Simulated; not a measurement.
# Ca4Li2, r2SCAN: a self-consistent calculation at fixed positions

Program: an electronic-structure code (development build), plane waves with its own PAW datasets. The cell is a known structure type with other elements put in, at an estimated volume, with no exact symmetry. It was generated, and needn't be a real material.

## Input

Lengths are in Å, energies in eV and positions fractional. Keys for the starting density, mixing and convergence are left out.

```yaml
crystal:
  lattice:
    - [-0.04919925, 4.50962116, 0.0143959]
    - [4.47137033, -0.04919925, 0.0394207]
    - [2.14484419, 2.20602049, -7.59045497]
  atoms:
    - { symbol: Ca, position: [0.506901, 0.995869, 0.987824] }
    - { symbol: Ca, position: [0.002145, 0.523262, 0.019298] }
    - { symbol: Ca, position: [0.342249, 0.288704, 0.367126] }
    - { symbol: Ca, position: [0.624073, 0.552575, 0.689114] }
    - { symbol: Li, position: [0.161719, 0.163436, 0.733619] }
    - { symbol: Li, position: [0.864191, 0.809882, 0.265992] }
kpoints:
  mp_grid: { grid: [4, 4, 3], shift: [0.0, 0.5, 0.0] }
magnetization:
  spin_polarized: false
scf:
  occupations: { method: fermi_dirac, width: 0.0167 }
  lower_state_search: "off"
hamiltonian:
  pseudopotentials: { kind: paw }
  xc: r2scan
basis:
  ecutwfc: 500
```

## Result

- Free energy: -7693.5654 eV per cell, -1282.2609 eV per atom (its zero depends on the PAW datasets)
- Energy extrapolated to zero smearing: -7693.5631 eV per cell
- Valence electrons: 46
- k-points at the start of the run: 24
- Spin: not polarised

Electrons near each atom are the smooth valence density's integral over a sphere (radii in Å: Ca 1.40, Li 1.40). The spheres may overlap, only waves up to 11 Å⁻¹ are summed, and the values aren't ionic charges.

| Atom | Electrons |
|---|---|
| Ca 1 | 8.61 |
| Ca 2 | 8.60 |
| Ca 3 | 8.39 |
| Ca 4 | 8.48 |
| Li 5 | 2.84 |
| Li 6 | 2.73 |

Long-wave Fourier components of the smooth valence density, as its integral over the cell times exp(-iG·r), in electrons:

| h k l | d, Å | Re | Im |
|---|---|---|---|
| 0 0 1 | 7.616 | 7.92 | 1.28 |
| 1 0 0 | 4.331 | -6.33 | -0.96 |
| 1 0 1 | 4.316 | -1.32 | -1.14 |
| 0 1 0 | 4.310 | -6.38 | -3.23 |
| 0 1 1 | 4.269 | 0.37 | 1.70 |
| 0 0 2 | 3.808 | 3.47 | 1.40 |
| 0 1 -1 | 3.385 | 5.62 | 6.91 |
| 1 0 -1 | 3.383 | 8.18 | 4.92 |
| 1 0 2 | 3.360 | 8.39 | -4.77 |
| 0 1 2 | 3.326 | 9.38 | 4.73 |
| 1 -1 0 | 3.210 | 2.80 | -5.36 |
| 1 1 1 | 3.140 | 1.78 | 5.50 |
| 1 -1 1 | 2.966 | -16.1 | 2.89 |
| 1 -1 -1 | 2.950 | -16.4 | 0.78 |

This state isn't known to be the ground state.
